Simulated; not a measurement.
# OBr6K2, PBE: a self-consistent calculation at fixed positions

Program: an electronic-structure code (development build), plane waves with its own PAW datasets. The cell is a known structure type with other elements put in, then strained and with its atoms displaced. It was generated, and needn't be a real material.

## Input

Lengths are in Å, energies in eV and positions fractional. Keys for the starting density, mixing and convergence are left out.

```yaml
crystal:
  lattice:
    - [0.08093, 4.953153, 5.249949]
    - [5.141612, -0.224925, 5.555804]
    - [4.982903, 5.100299, -0.066216]
  atoms:
    - { symbol: O, position: [0.948736, 0.042589, 0.018389] }
    - { symbol: Br, position: [0.750078, 0.215149, 0.263113] }
    - { symbol: Br, position: [0.286048, 0.741455, 0.236482] }
    - { symbol: Br, position: [0.259279, 0.785067, 0.744937] }
    - { symbol: Br, position: [0.746538, 0.251561, 0.783984] }
    - { symbol: Br, position: [0.307787, 0.239158, 0.7277] }
    - { symbol: Br, position: [0.808187, 0.72762, 0.253636] }
    - { symbol: K, position: [0.268859, 0.258327, 0.264243] }
    - { symbol: K, position: [0.726058, 0.734712, 0.748142] }
kpoints:
  mp_grid: { grid: [3, 3, 3], shift: [0.5, 0.5, 0.5] }
magnetization:
  spin_polarized: false
scf:
  occupations: { method: fermi_dirac }
  lower_state_search: "off"
hamiltonian:
  pseudopotentials: { kind: paw }
  xc: pbe
basis:
  ecutwfc: 420
```

## Result

- Free energy: -20343.3364 eV per cell, -2260.3707 eV per atom (its zero depends on the PAW datasets)
- Energy extrapolated to zero smearing: -20343.1957 eV per cell
- Valence electrons: 66
- k-points at the start of the run: 14
- Spin: not polarised

Electrons near each atom are the smooth valence density's integral over a sphere (radii in Å: O 0.95, Br 1.40, K 1.40). The spheres may overlap, only waves up to 11 Å⁻¹ are summed, and the values aren't ionic charges.

| Atom | Electrons |
|---|---|
| O 1 | 5.25 |
| Br 2 | 5.91 |
| Br 3 | 5.87 |
| Br 4 | 5.87 |
| Br 5 | 5.85 |
| Br 6 | 5.92 |
| Br 7 | 5.88 |
| K 8 | 7.79 |
| K 9 | 7.80 |

Long-wave Fourier components of the smooth valence density, as its integral over the cell times exp(-iG·r), in electrons:

| h k l | d, Å | Re | Im |
|---|---|---|---|
| 0 1 0 | 6.250 | 5.94 | -1.36 |
| 0 0 1 | 6.002 | 4.81 | -0.70 |
| 1 1 1 | 5.912 | 12.5 | -0.70 |
| 1 0 0 | 5.796 | 1.49 | 1.58 |
| 1 1 0 | 5.421 | 1.83 | 1.33 |
| 1 0 1 | 5.130 | 1.41 | -0.56 |
| 0 1 1 | 5.018 | 1.20 | -0.21 |
| 0 1 -1 | 3.863 | 8.44 | -0.95 |
| 1 2 1 | 3.768 | 8.40 | -1.10 |
| 1 -1 0 | 3.610 | 7.53 | 0.32 |
| 2 1 1 | 3.603 | 8.70 | 6.67 |
| 1 0 -1 | 3.602 | 8.50 | 5.49 |
| 1 1 2 | 3.564 | 8.41 | -0.21 |
| 1 2 0 | 3.343 | 11.4 | -0.84 |

This state isn't known to be the ground state.
